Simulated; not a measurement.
# Tm2Ge4, PBE: a self-consistent calculation at fixed positions

Program: an electronic-structure code (development build), plane waves with its own PAW datasets. The cell matches entry 4001134 of the Crystallography Open Database, at 1.044 times its volume per atom.

## Input

Lengths are in Å, energies in eV and positions fractional. Keys for the starting density, mixing and convergence are left out.

```yaml
crystal:
  lattice:
    - [2.02759673, 7.97392871, 0.0]
    - [2.02759673, -7.97392871, 0.0]
    - [0.0, 0.0, -3.91660467]
  atoms:
    - { symbol: Tm, position: [0.10358, 0.89642, 0.75], spin: 2.0 }
    - { symbol: Tm, position: [0.89642, 0.10358, 0.25], spin: 2.0 }
    - { symbol: Ge, position: [0.7473, 0.2527, 0.75] }
    - { symbol: Ge, position: [0.2527, 0.7473, 0.25] }
    - { symbol: Ge, position: [0.44727, 0.55273, 0.75] }
    - { symbol: Ge, position: [0.55273, 0.44727, 0.25] }
kpoints:
  mp_grid: { grid: [5, 5, 5], shift: [0.0, 0.0, 0.5] }
magnetization:
  spin_polarized: true
scf:
  occupations: { method: gaussian, width: 0.1466 }
hamiltonian:
  pseudopotentials: { kind: paw }
  xc: pbe
basis:
  ecutwfc: 420
```

## Result

- Free energy: -43005.9101 eV per cell, -7167.6517 eV per atom (its zero depends on the PAW datasets)
- Energy extrapolated to zero smearing: -43005.8072 eV per cell
- Valence electrons: 102
- k-points at the start of the run: 63 (the crystal's symmetry wasn't imposed)
- Spin: collinear
- Total spin moment of the cell: about 2.9 μB

Electrons near each atom are the smooth valence density's integral over a sphere (radii in Å: Tm 1.40, Ge 1.40). The spheres may overlap, only waves up to 11 Å⁻¹ are summed, and the values aren't ionic charges. The spin moments are the program's own, from other spheres that don't overlap.

| Atom | Electrons | Spin moment, μB |
|---|---|---|
| Tm 1 | 20.86 | 1.46 |
| Tm 2 | 20.86 | 1.46 |
| Ge 3 | 12.77 | -0.02 |
| Ge 4 | 12.77 | -0.02 |
| Ge 5 | 13.04 | 0.00 |
| Ge 6 | 13.04 | 0.00 |

Long-wave Fourier components of the smooth valence density, as its integral over the cell times exp(-iG·r), in electrons:

| h k l | d, Å | Re | Im |
|---|---|---|---|
| 1 -1 0 | 7.974 | 5.90 | 0.00 |
| 2 -2 0 | 3.987 | -3.58 | 0.00 |
| 0 1 0 | 3.930 | 7.31 | 0.00 |
| 1 0 0 | 3.930 | 7.31 | 0.00 |
| 1 -1 1 | 3.515 | 20.6 | 0.01 |
| 1 -1 -1 | 3.515 | -20.6 | 0.01 |
| 1 -2 0 | 3.224 | -22.1 | 0.00 |
| 2 -1 0 | 3.224 | -22.1 | 0.00 |
| 2 -2 1 | 2.794 | -3.88 | 0.00 |
| 2 -2 -1 | 2.794 | 3.88 | 0.00 |
| 0 1 1 | 2.774 | -5.70 | -0.01 |
| 0 1 -1 | 2.774 | 5.70 | -0.01 |
| 1 0 1 | 2.774 | 5.70 | 0.01 |
| 1 0 -1 | 2.774 | -5.70 | 0.01 |

This state isn't known to be the ground state. An open f shell has many self-consistent states, and a run often ends in a higher one.
